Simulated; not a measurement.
# Ni4F4, PBE with spin-orbit coupling: a self-consistent calculation at fixed positions

Program: an electronic-structure code (development build), plane waves with its own PAW datasets. The cell is a known structure type with other elements put in, at an estimated volume. It was generated, and needn't be a real material.

## Input

Lengths are in Å, energies in eV and positions fractional. Keys for the starting density, mixing and convergence are left out.

```yaml
crystal:
  lattice:
    - [4.72227728, 0.0, 0.0]
    - [3.13339959, -1.75630889, -5.10747988]
    - [3.13339959, 1.75630889, -5.10747988]
  atoms:
    - { symbol: Ni, position: [0.25, 0.75, 0.25], spin: 2, spin_axis: [1.0, 0.0, 0.0] }
    - { symbol: Ni, position: [0.75, 0.25, 0.75], spin: 2, spin_axis: [1.0, 0.0, 0.0] }
    - { symbol: Ni, position: [0.0, 0.5, 0.0], spin: 2, spin_axis: [1.0, 0.0, 0.0] }
    - { symbol: Ni, position: [0.5, 0.0, 0.5], spin: 2, spin_axis: [1.0, 0.0, 0.0] }
    - { symbol: F, position: [0.125, 0.4227, 0.3273] }
    - { symbol: F, position: [0.625, 0.9227, 0.8273] }
    - { symbol: F, position: [0.375, 0.0773, 0.1727] }
    - { symbol: F, position: [0.875, 0.5773, 0.6727] }
kpoints:
  mp_grid: { grid: [5, 5, 5], shift: [0.0, 0.5, 0.5] }
magnetization:
  noncollinear: true
  spin_orbit: true
scf:
  occupations: { method: gaussian, width: 0.0394 }
hamiltonian:
  pseudopotentials: { kind: paw_fr }
  xc: pbe
basis:
  ecutwfc: 420
```

## Result

The moments were held by a constraint that the input above leaves out: spin_locking {"lock_directions": true}.

- Free energy: -26586.8689 eV per cell, -3323.3586 eV per atom (its zero depends on the PAW datasets)
- Energy extrapolated to zero smearing: -26586.8685 eV per cell
- Valence electrons: 100
- k-points at the start of the run: 39
- Spin: spinor wavefunctions
- Total spin moment of the cell: about (4.1, 0.0, 0.0) μB

Electrons near each atom are the smooth valence density's integral over a sphere (radii in Å: Ni 1.38, F 0.96). The spheres may overlap, only waves up to 11 Å⁻¹ are summed, and the values aren't ionic charges. The spin moments are the program's own, under a smooth weight round each atom that overlaps its neighbours', so an atom can show some of a neighbour's spin and they needn't add up to the total.

| Atom | Electrons | Spin moment (x, y, z), μB |
|---|---|---|
| Ni 1 | 17.82 | 0.94, 0.00, 0.00 |
| Ni 2 | 17.82 | 0.94, 0.00, 0.00 |
| Ni 3 | 17.82 | 0.94, 0.00, 0.00 |
| Ni 4 | 17.82 | 0.94, 0.00, 0.00 |
| F 5 | 6.78 | 0.25, 0.00, 0.00 |
| F 6 | 6.78 | 0.25, 0.00, 0.00 |
| F 7 | 6.78 | 0.25, 0.00, 0.00 |
| F 8 | 6.78 | 0.25, 0.00, 0.00 |

Long-wave Fourier components of the smooth valence density, as its integral over the cell times exp(-iG·r), in electrons:

| h k l | d, Å | Re | Im |
|---|---|---|---|
| 1 0 1 | 2.807 | -19.4 | 0.00 |
| 1 1 0 | 2.807 | -19.4 | 0.00 |
| 1 1 2 | 2.559 | -44.3 | 0.00 |
| 1 2 1 | 2.559 | 44.3 | 0.00 |
| 0 2 2 | 2.554 | 30.7 | 0.00 |
| 1 0 -1 | 2.372 | 53.3 | 0.00 |
| 1 -1 0 | 2.372 | -53.3 | 0.00 |
| 2 1 1 | 2.335 | -29.0 | 0.00 |
| 1 3 2 | 1.980 | 15.1 | 0.00 |
| 1 2 3 | 1.980 | 15.1 | 0.00 |
| 2 3 3 | 1.868 | -54.9 | 0.00 |
| 1 -2 -1 | 1.810 | 13.8 | 0.00 |
| 1 -1 -2 | 1.810 | 13.8 | 0.00 |
| 0 1 -1 | 1.756 | -26.2 | 0.00 |
